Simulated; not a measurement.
# Tm4Pb2Pd4, a composed functional: a self-consistent calculation at fixed positions

Program: an electronic-structure code (development build), plane waves with its own PAW datasets. The cell is strained, with displaced atoms. It was generated, and needn't be a real material.

## Input

Lengths are in Å, energies in eV and positions fractional. Keys for the starting density, mixing and convergence are left out.

```yaml
crystal:
  lattice:
    - [7.745955, -0.002904, 0.089545]
    - [-0.002904, 7.720864, -0.01295]
    - [0.041738, -0.006036, 3.455947]
  atoms:
    - { symbol: Tm, position: [0.176128, 0.672857, 0.471723] }
    - { symbol: Tm, position: [0.314741, 0.166325, 0.471679] }
    - { symbol: Tm, position: [0.828262, 0.313269, 0.522391] }
    - { symbol: Tm, position: [0.670921, 0.834899, 0.523249] }
    - { symbol: Pb, position: [0.994552, 0.008555, 0.984387] }
    - { symbol: Pb, position: [0.519241, 0.519549, 0.989104] }
    - { symbol: Pd, position: [0.380116, 0.885861, 0.011518] }
    - { symbol: Pd, position: [0.135711, 0.365503, 0.996033] }
    - { symbol: Pd, position: [0.630174, 0.136478, 0.963023] }
    - { symbol: Pd, position: [0.868419, 0.622345, 0.018748] }
kpoints:
  mp_grid: { grid: [3, 3, 5], shift: [0.5, 0.0, 0.0] }
magnetization:
  spin_polarized: false
scf:
  occupations: { method: fermi_dirac, width: 0.1113 }
  lower_state_search: standard
hamiltonian:
  pseudopotentials: { kind: paw }
  xc: { exchange: r2scan, correlation: pbesol }
basis:
  ecutwfc: 500
```

## Result

- Free energy: -103587.2825 eV per cell, -10358.7282 eV per atom (its zero depends on the PAW datasets)
- Energy extrapolated to zero smearing: -103586.5923 eV per cell
- Valence electrons: 192
- k-points at the start of the run: 23
- Spin: not polarised

Electrons near each atom are the smooth valence density's integral over a sphere (radii in Å: Tm 1.40, Pb 1.40, Pd 1.40). The spheres may overlap, only waves up to 11 Å⁻¹ are summed, and the values aren't ionic charges.

| Atom | Electrons |
|---|---|
| Tm 1 | 20.92 |
| Tm 2 | 21.02 |
| Tm 3 | 21.05 |
| Tm 4 | 21.01 |
| Pb 5 | 12.19 |
| Pb 6 | 12.16 |
| Pd 7 | 17.50 |
| Pd 8 | 17.47 |
| Pd 9 | 17.53 |
| Pd 10 | 17.43 |

Long-wave Fourier components of the smooth valence density, as its integral over the cell times exp(-iG·r), in electrons:

| h k l | d, Å | Re | Im |
|---|---|---|---|
| 1 0 0 | 7.744 | -0.20 | 1.31 |
| 0 1 0 | 7.721 | 3.87 | -2.57 |
| 1 -1 0 | 5.470 | -24.2 | 3.10 |
| 1 1 0 | 5.466 | -24.7 | -4.69 |
| 2 0 0 | 3.872 | -27.2 | -2.93 |
| 0 2 0 | 3.860 | -23.0 | -5.21 |
| 2 -1 0 | 3.462 | -11.4 | -1.15 |
| 2 1 0 | 3.460 | 11.6 | 7.07 |
| 1 -2 0 | 3.456 | 9.08 | 0.38 |
| 0 0 1 | 3.455 | 1.54 | 1.15 |
| 1 2 0 | 3.454 | -15.4 | -2.73 |
| 1 0 1 | 3.183 | -12.3 | -0.06 |
| 0 1 -1 | 3.158 | -6.38 | -2.92 |
| 0 1 1 | 3.150 | 1.68 | 2.00 |

This state isn't known to be the ground state.
